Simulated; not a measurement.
# O4I2Bi2Ba2, a composed functional: a self-consistent calculation at fixed positions

Program: an electronic-structure code (development build), plane waves with its own PAW datasets. The cell is a known structure type with other elements put in, at an estimated volume, with no exact symmetry. It was generated, and needn't be a real material.

## Input

Lengths are in Å, energies in eV and positions fractional. Keys for the starting density, mixing and convergence are left out.

```yaml
crystal:
  lattice:
    - [6.09292868, 0.02810391, -0.04671264]
    - [3.01389104, -6.92967543, -0.01735629]
    - [0.044952, 0.00498161, -5.84524023]
  atoms:
    - { symbol: O, position: [0.257896, 0.999854, 0.003757] }
    - { symbol: O, position: [0.752092, 0.00498, 0.500232] }
    - { symbol: O, position: [0.741401, 0.004476, 0.996535] }
    - { symbol: O, position: [0.250064, 0.999006, 0.498521] }
    - { symbol: I, position: [0.754762, 0.503916, 0.751531] }
    - { symbol: I, position: [0.257518, 0.490261, 0.257076] }
    - { symbol: Bi, position: [0.081781, 0.859952, 0.7548] }
    - { symbol: Bi, position: [0.936796, 0.135414, 0.24048] }
    - { symbol: Ba, position: [0.380585, 0.208372, 0.742068] }
    - { symbol: Ba, position: [0.598209, 0.797663, 0.253834] }
kpoints:
  mp_grid: { grid: [3, 3, 3], shift: [0.5, 0.5, 0.5] }
magnetization:
  spin_polarized: false
scf:
  occupations: { method: fermi_dirac }
  lower_state_search: "off"
hamiltonian:
  pseudopotentials: { kind: paw }
  xc: { exchange: { b88: 0.34, slater: 0.66 }, correlation: lda }
basis:
  ecutwfc: 420
```

## Result

- Free energy: -53347.0115 eV per cell, -5334.7011 eV per atom (its zero depends on the PAW datasets)
- Energy extrapolated to zero smearing: -53347.0115 eV per cell
- Valence electrons: 108
- k-points at the start of the run: 14
- Spin: not polarised

Electrons near each atom are the smooth valence density's integral over a sphere (radii in Å: O 0.95, I 1.40, Bi 1.40, Ba 1.40). The spheres may overlap, only waves up to 11 Å⁻¹ are summed, and the values aren't ionic charges.

| Atom | Electrons |
|---|---|
| O 1 | 5.63 |
| O 2 | 5.58 |
| O 3 | 5.58 |
| O 4 | 5.63 |
| I 5 | 15.15 |
| I 6 | 15.15 |
| Bi 7 | 12.64 |
| Bi 8 | 12.67 |
| Ba 9 | 7.45 |
| Ba 10 | 7.45 |

Long-wave Fourier components of the smooth valence density, as the integral over the cell of the density times exp(-iG·r), in electrons:

| h k l | d, Å | Re | Im |
|---|---|---|---|
| 0 1 0 | 6.944 | 13.7 | -0.71 |
| 0 0 1 | 5.845 | 0.03 | -0.04 |
| 1 0 0 | 5.598 | 9.74 | -1.90 |
| 1 1 0 | 5.560 | 9.17 | -1.44 |
| 0 1 -1 | 4.475 | 7.04 | 0.47 |
| 0 1 1 | 4.468 | -5.14 | -0.58 |
| 1 0 1 | 4.073 | -9.32 | 1.79 |
| 1 1 1 | 4.056 | 11.2 | -1.32 |
| 1 0 -1 | 4.013 | 10.4 | -0.04 |
| 1 1 -1 | 4.002 | -10.2 | -0.45 |
| 1 -1 0 | 3.702 | 8.74 | -0.05 |
| 1 2 0 | 3.669 | 10.4 | -0.07 |
| 0 2 0 | 3.472 | 31.9 | 0.51 |
| 1 -1 1 | 3.143 | 43.2 | -2.05 |

This state isn't known to be the ground state.
